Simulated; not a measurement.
# B10W4, PBE: a self-consistent calculation at fixed positions

Program: an electronic-structure code (development build), plane waves with its own PAW datasets. The cell is a slab in vacuum. It was generated, and needn't be a real material.

## Input

Lengths are in Å, energies in eV and positions fractional. Keys for the starting density, mixing and convergence are left out.

```yaml
crystal:
  lattice:
    - [3.048251, 0.0, 0.0]
    - [1.493781, -14.77215, 0.0]
    - [0.0, 0.0, 10.826465]
  atoms:
    - { symbol: B, position: [0.174815, 0.842183, 0.083406] }
    - { symbol: B, position: [0.921174, 0.367996, 0.200256] }
    - { symbol: B, position: [0.395919, 0.406093, 0.105764] }
    - { symbol: B, position: [0.147709, 0.926328, 0.222297] }
    - { symbol: B, position: [0.554404, 0.110782, 0.05579] }
    - { symbol: B, position: [0.282329, 0.6408, 0.176095] }
    - { symbol: B, position: [0.300294, 0.601963, 0.015504] }
    - { symbol: B, position: [0.040326, 0.129137, 0.133072] }
    - { symbol: B, position: [0.902907, 0.360373, 0.033949] }
    - { symbol: B, position: [0.656718, 0.884079, 0.149964] }
    - { symbol: W, position: [0.114305, 0.990757, 0.020152] }
    - { symbol: W, position: [0.857019, 0.517901, 0.134913] }
    - { symbol: W, position: [0.736927, 0.728131, 0.05204] }
    - { symbol: W, position: [0.461416, 0.250587, 0.165522] }
kpoints:
  mp_grid: { grid: [6, 2, 1], shift: [0.0, 0.0, 0.0] }
magnetization:
  spin_polarized: false
scf:
  occupations: { method: fermi_dirac }
  lower_state_search: "off"
hamiltonian:
  pseudopotentials: { kind: paw }
  xc: pbe
basis:
  ecutwfc: 420
```

## Result

- Free energy: -43082.4965 eV per cell, -3077.3212 eV per atom (its zero depends on the PAW datasets)
- Energy extrapolated to zero smearing: -43082.3627 eV per cell
- Valence electrons: 86
- k-points at the start of the run: 8
- Spin: not polarised

Electrons near each atom are the smooth valence density's integral over a sphere (radii in Å: B 1.15, W 1.40). The spheres may overlap, only waves up to 11 Å⁻¹ are summed, and the values aren't ionic charges.

| Atom | Electrons |
|---|---|
| B 1 | 3.17 |
| B 2 | 3.00 |
| B 3 | 3.23 |
| B 4 | 2.64 |
| B 5 | 2.98 |
| B 6 | 2.68 |
| B 7 | 2.71 |
| B 8 | 2.95 |
| B 9 | 2.75 |
| B 10 | 3.11 |
| W 11 | 12.29 |
| W 12 | 12.45 |
| W 13 | 12.28 |
| W 14 | 12.27 |

Long-wave Fourier components of the smooth valence density, as its integral over the cell times exp(-iG·r), in electrons:

| h k l | d, Å | Re | Im |
|---|---|---|---|
| 0 1 0 | 14.772 | -1.69 | 1.86 |
| 0 0 1 | 10.826 | 60.0 | -44.5 |
| 0 1 1 | 8.732 | -3.53 | 13.0 |
| 0 1 -1 | 8.732 | 6.96 | -0.65 |
| 0 2 0 | 7.386 | 1.74 | -0.20 |
| 0 2 1 | 6.101 | 4.69 | 0.33 |
| 0 2 -1 | 6.101 | 1.54 | -4.65 |
| 0 0 2 | 5.413 | 14.4 | -46.5 |
| 0 1 2 | 5.083 | 6.75 | 20.2 |
| 0 1 -2 | 5.083 | 10.6 | 5.08 |
| 0 3 0 | 4.924 | 5.77 | 5.68 |
| 0 3 1 | 4.482 | 15.8 | 2.44 |
| 0 3 -1 | 4.482 | -1.63 | -4.90 |
| 0 2 2 | 4.366 | 4.31 | -1.58 |

This state isn't known to be the ground state.
